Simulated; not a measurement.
# H4Te8, r2SCAN: a self-consistent calculation at fixed positions

Program: an electronic-structure code (development build), plane waves with its own PAW datasets. The cell is a crystal's, with a point defect. It was generated, and needn't be a real material.

## Input

Lengths are in Å, energies in eV and positions fractional. Keys for the starting density, mixing and convergence are left out.

```yaml
crystal:
  lattice:
    - [5.857943, -0.050564, -0.043326]
    - [-0.028139, 3.280541, -0.001102]
    - [-0.097039, -0.004434, 13.289721]
  atoms:
    - { symbol: H, position: [0.548269, 0.000722, 0.990964] }
    - { symbol: H, position: [0.453752, 0.48166, 0.484231] }
    - { symbol: H, position: [0.897887, 0.507081, 0.999223] }
    - { symbol: Te, position: [0.104001, 0.008181, 0.501992] }
    - { symbol: Te, position: [0.299062, 0.507041, 0.098555] }
    - { symbol: Te, position: [0.703509, 0.016105, 0.592228] }
    - { symbol: Te, position: [0.360812, 0.010592, 0.34335] }
    - { symbol: Te, position: [0.644488, 0.493288, 0.844372] }
    - { symbol: Te, position: [0.843198, 0.484083, 0.387414] }
    - { symbol: Te, position: [0.143766, 0.989684, 0.89127] }
    - { symbol: H, position: [0.795247, 0.99301, 0.141672] }
    - { symbol: Te, position: [0.195843, 0.497485, 0.641183] }
kpoints:
  mp_grid: { grid: [3, 6, 2], shift: [0.5, 0.0, 0.5] }
magnetization:
  spin_polarized: false
scf:
  occupations: { method: fermi_dirac }
  lower_state_search: "off"
hamiltonian:
  pseudopotentials: { kind: paw }
  xc: r2scan
basis:
  ecutwfc: 500
```

## Result

- Free energy: -56006.4668 eV per cell, -4667.2056 eV per atom (its zero depends on the PAW datasets)
- Energy extrapolated to zero smearing: -56006.3368 eV per cell
- Valence electrons: 132
- k-points at the start of the run: 18
- Spin: not polarised

Electrons near each atom are the smooth valence density's integral over a sphere (radii in Å: H 0.66, Te 1.40). The spheres may overlap, only waves up to 11 Å⁻¹ are summed, and the values aren't ionic charges.

| Atom | Electrons |
|---|---|
| H 1 | 0.46 |
| H 2 | 0.54 |
| H 3 | 0.45 |
| Te 4 | 14.69 |
| Te 5 | 13.81 |
| Te 6 | 14.14 |
| Te 7 | 14.08 |
| Te 8 | 13.87 |
| Te 9 | 14.19 |
| Te 10 | 13.88 |
| H 11 | 0.45 |
| Te 12 | 14.34 |

Long-wave Fourier components of the smooth valence density, as its integral over the cell times exp(-iG·r), in electrons:

| h k l | d, Å | Re | Im |
|---|---|---|---|
| 0 0 1 | 13.289 | -23.6 | 10.5 |
| 0 0 2 | 6.644 | 18.1 | 12.6 |
| 1 0 0 | 5.857 | 5.34 | -18.4 |
| 1 0 -1 | 5.389 | -4.22 | -12.6 |
| 1 0 1 | 5.330 | -18.6 | -4.04 |
| 0 0 3 | 4.429 | -1.82 | 6.54 |
| 1 0 -2 | 4.426 | 25.2 | -5.99 |
| 1 0 2 | 4.362 | 1.84 | -2.25 |
| 1 0 -3 | 3.558 | -1.81 | -8.31 |
| 1 0 3 | 3.508 | -7.57 | -2.67 |
| 0 0 4 | 3.322 | -46.1 | -16.6 |
| 0 1 0 | 3.280 | -0.05 | -2.72 |
| 0 1 -1 | 3.185 | -14.2 | 3.93 |
| 0 1 1 | 3.184 | -14.8 | 2.63 |

This state isn't known to be the ground state.
